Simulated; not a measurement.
# GdS, ωPBEh: a self-consistent calculation at fixed positions

Program: an electronic-structure code (development build), plane waves with its own PAW datasets. The cell is a known structure type with other elements put in, at an estimated volume. It was generated, and needn't be a real material.

## Input

Lengths are in Å, energies in eV and positions fractional. Keys for the starting density, mixing and convergence are left out.

```yaml
crystal:
  lattice:
    - [0.0, 2.835891, 2.835891]
    - [2.835891, 0.0, 2.835891]
    - [2.835891, 2.835891, 0.0]
  atoms:
    - { symbol: Gd, position: [0.0, 0.0, 0.0], spin: 7.0 }
    - { symbol: S, position: [0.5, 0.5, 0.5], spin: 0.0 }
kpoints:
  mp_grid: { grid: [3, 3, 3], shift: [0, 0, 0] }
magnetization:
  spin_polarized: true
scf:
  occupations: { method: cold, width: 0.0178 }
hamiltonian:
  pseudopotentials: { kind: paw }
  xc: wpbeh
basis:
  ecutwfc: 420
```

## Result

The hybrid ran on the mesh above. Its free energy and density were then corrected to a 6×6×6 mesh, by adding the change that a PBE run showed between the two meshes.

- Free energy: -10235.6640 eV per cell, -5117.8320 eV per atom (its zero depends on the PAW datasets)
- Valence electrons: 24
- k-points at the start of the run: 4
- Spin: collinear
- Total spin moment of the cell: about 7.8 μB

Electrons near each atom are the smooth valence density's integral over a sphere (radii in Å: Gd 1.40, S 1.32). The spheres may overlap, only waves up to 11 Å⁻¹ are summed, and the values aren't ionic charges. The spin moments are the program's own, from other spheres that don't overlap.

| Atom | Electrons | Spin moment, μB |
|---|---|---|
| Gd 1 | 15.67 | 7.18 |
| S 2 | 5.49 | 0.00 |

Long-wave Fourier components of the smooth valence density, as its integral over the cell times exp(-iG·r), in electrons:

| h k l | d, Å | Re | Im |
|---|---|---|---|
| 0 1 0 | 3.275 | 8.04 | 0.00 |
| 1 0 0 | 3.275 | 8.04 | 0.00 |
| 0 0 1 | 3.275 | 8.04 | 0.00 |
| 1 1 1 | 3.275 | 8.04 | 0.00 |
| 0 1 1 | 2.836 | 12.2 | 0.00 |
| 1 0 1 | 2.836 | 12.2 | 0.00 |
| 1 1 0 | 2.836 | 12.2 | 0.00 |
| 1 -1 0 | 2.005 | 7.30 | 0.00 |
| 0 1 -1 | 2.005 | 7.30 | 0.00 |
| 1 0 -1 | 2.005 | 7.30 | 0.00 |
| 1 2 1 | 2.005 | 7.30 | 0.00 |
| 2 1 1 | 2.005 | 7.30 | 0.00 |
| 1 1 2 | 2.005 | 7.30 | 0.00 |
| 0 2 1 | 1.710 | 4.66 | 0.00 |

This state isn't known to be the ground state.
